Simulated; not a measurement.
# CsZn4F3, PBE: a self-consistent calculation at fixed positions

Program: an electronic-structure code (development build), plane waves with its own PAW datasets. The cell is disordered. It was generated, and needn't be a real material.

## Input

Lengths are in Å, energies in eV and positions fractional. Keys for the starting density, mixing and convergence are left out.

```yaml
crystal:
  lattice:
    - [4.90614, -0.742288, -0.59271]
    - [0.090055, 5.85361, -0.016578]
    - [0.751552, 0.902012, 5.891336]
  atoms:
    - { symbol: Cs, position: [0.297016, 0.528559, 0.956781] }
    - { symbol: Zn, position: [0.28885, 0.01966, 0.355925] }
    - { symbol: Zn, position: [0.882361, 0.943863, 0.060525] }
    - { symbol: Zn, position: [0.638035, 0.697606, 0.436908] }
    - { symbol: Zn, position: [0.811541, 0.153386, 0.45701] }
    - { symbol: F, position: [0.119182, 0.087484, 0.734347] }
    - { symbol: F, position: [0.752556, 0.258107, 0.838027] }
    - { symbol: F, position: [0.481256, 0.061394, 0.72971] }
kpoints:
  mp_grid: { grid: [4, 3, 3], shift: [0.0, 0.0, 0.0] }
magnetization:
  spin_polarized: false
scf:
  occupations: { method: fermi_dirac }
  lower_state_search: "off"
hamiltonian:
  pseudopotentials: { kind: paw }
  xc: pbe
basis:
  ecutwfc: 420
```

## Result

- Free energy: -21367.6714 eV per cell, -2670.9589 eV per atom (its zero depends on the PAW datasets)
- Energy extrapolated to zero smearing: -21367.6050 eV per cell
- Valence electrons: 78
- k-points at the start of the run: 19
- Spin: not polarised

Electrons near each atom are the smooth valence density's integral over a sphere (radii in Å: Cs 1.40, Zn 1.40, F 0.96). The spheres may overlap, only waves up to 11 Å⁻¹ are summed, and the values aren't ionic charges.

| Atom | Electrons |
|---|---|
| Cs 1 | 6.69 |
| Zn 2 | 10.97 |
| Zn 3 | 10.94 |
| Zn 4 | 10.97 |
| Zn 5 | 10.98 |
| F 6 | 6.63 |
| F 7 | 6.64 |
| F 8 | 6.61 |

Long-wave Fourier components of the smooth valence density, as its integral over the cell times exp(-iG·r), in electrons:

| h k l | d, Å | Re | Im |
|---|---|---|---|
| 0 0 1 | 5.940 | -8.52 | 1.15 |
| 0 1 0 | 5.738 | 28.3 | -7.76 |
| 1 0 0 | 4.953 | -0.96 | 10.1 |
| 0 1 1 | 4.472 | 6.22 | -0.82 |
| 1 -1 0 | 4.021 | 6.39 | 5.88 |
| 0 1 -1 | 3.851 | -17.8 | 2.84 |
| 1 0 1 | 3.812 | 10.4 | -5.12 |
| 1 0 -1 | 3.796 | 8.08 | -2.63 |
| 1 1 0 | 3.526 | 8.78 | -7.33 |
| 1 -1 -1 | 3.498 | 2.21 | 10.9 |
| 1 -1 1 | 3.184 | 3.33 | -6.32 |
| 1 1 1 | 3.166 | 4.28 | 21.8 |
| 0 0 2 | 2.970 | 6.24 | 16.7 |
| 1 1 -1 | 2.914 | 8.23 | 17.3 |

This state isn't known to be the ground state.
